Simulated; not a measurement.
# YbC, PBE: a self-consistent calculation at fixed positions

Program: an electronic-structure code (development build), plane waves with its own PAW datasets. The cell is a known structure type with other elements put in, then strained and with its atoms displaced. It was generated, and needn't be a real material.

## Input

Lengths are in Å, energies in eV and positions fractional. Keys for the starting density, mixing and convergence are left out.

```yaml
crystal:
  lattice:
    - [0.015022, 2.347462, 2.321155]
    - [2.367535, 0.009299, 2.326878]
    - [2.368095, 2.353746, 0.008738]
  atoms:
    - { symbol: Yb, position: [0.997851, 0.992796, 0.978736] }
    - { symbol: C, position: [0.503613, 0.490006, 0.508607] }
kpoints:
  mp_grid: { grid: [7, 7, 7], shift: [0.0, 0.5, 0.0] }
magnetization:
  spin_polarized: false
scf:
  occupations: { method: fermi_dirac }
  lower_state_search: "off"
hamiltonian:
  pseudopotentials: { kind: paw }
  xc: pbe
basis:
  ecutwfc: 420
```

## Result

- Free energy: -14044.8800 eV per cell, -7022.4400 eV per atom (its zero depends on the PAW datasets)
- Energy extrapolated to zero smearing: -14044.8240 eV per cell
- Valence electrons: 28
- k-points at the start of the run: 172
- Spin: not polarised

Electrons near each atom are the smooth valence density's integral over a sphere (radii in Å: Yb 1.40, C 1.06). The spheres may overlap, only waves up to 11 Å⁻¹ are summed, and the values aren't ionic charges.

| Atom | Electrons |
|---|---|
| Yb 1 | 22.52 |
| C 2 | 3.78 |

Long-wave Fourier components of the smooth valence density, as its integral over the cell times exp(-iG·r), in electrons:

| h k l | d, Å | Re | Im |
|---|---|---|---|
| 1 1 1 | 2.717 | 12.9 | 2.98 |
| 0 0 1 | 2.703 | 13.0 | 2.17 |
| 0 1 0 | 2.703 | 13.2 | 0.56 |
| 1 0 0 | 2.694 | 13.1 | 0.26 |
| 0 1 1 | 2.360 | 15.3 | 2.45 |
| 1 0 1 | 2.346 | 15.3 | 1.85 |
| 1 1 0 | 2.320 | 15.2 | 0.86 |
| 1 1 2 | 1.669 | 9.51 | 2.93 |
| 1 2 1 | 1.659 | 9.65 | 2.21 |
| 1 -1 0 | 1.658 | 9.90 | -0.35 |
| 2 1 1 | 1.651 | 9.62 | 1.85 |
| 1 0 -1 | 1.649 | 9.75 | -1.07 |
| 0 1 -1 | 1.648 | 9.75 | -0.73 |
| 1 2 2 | 1.425 | 6.35 | 2.61 |

This state isn't known to be the ground state.
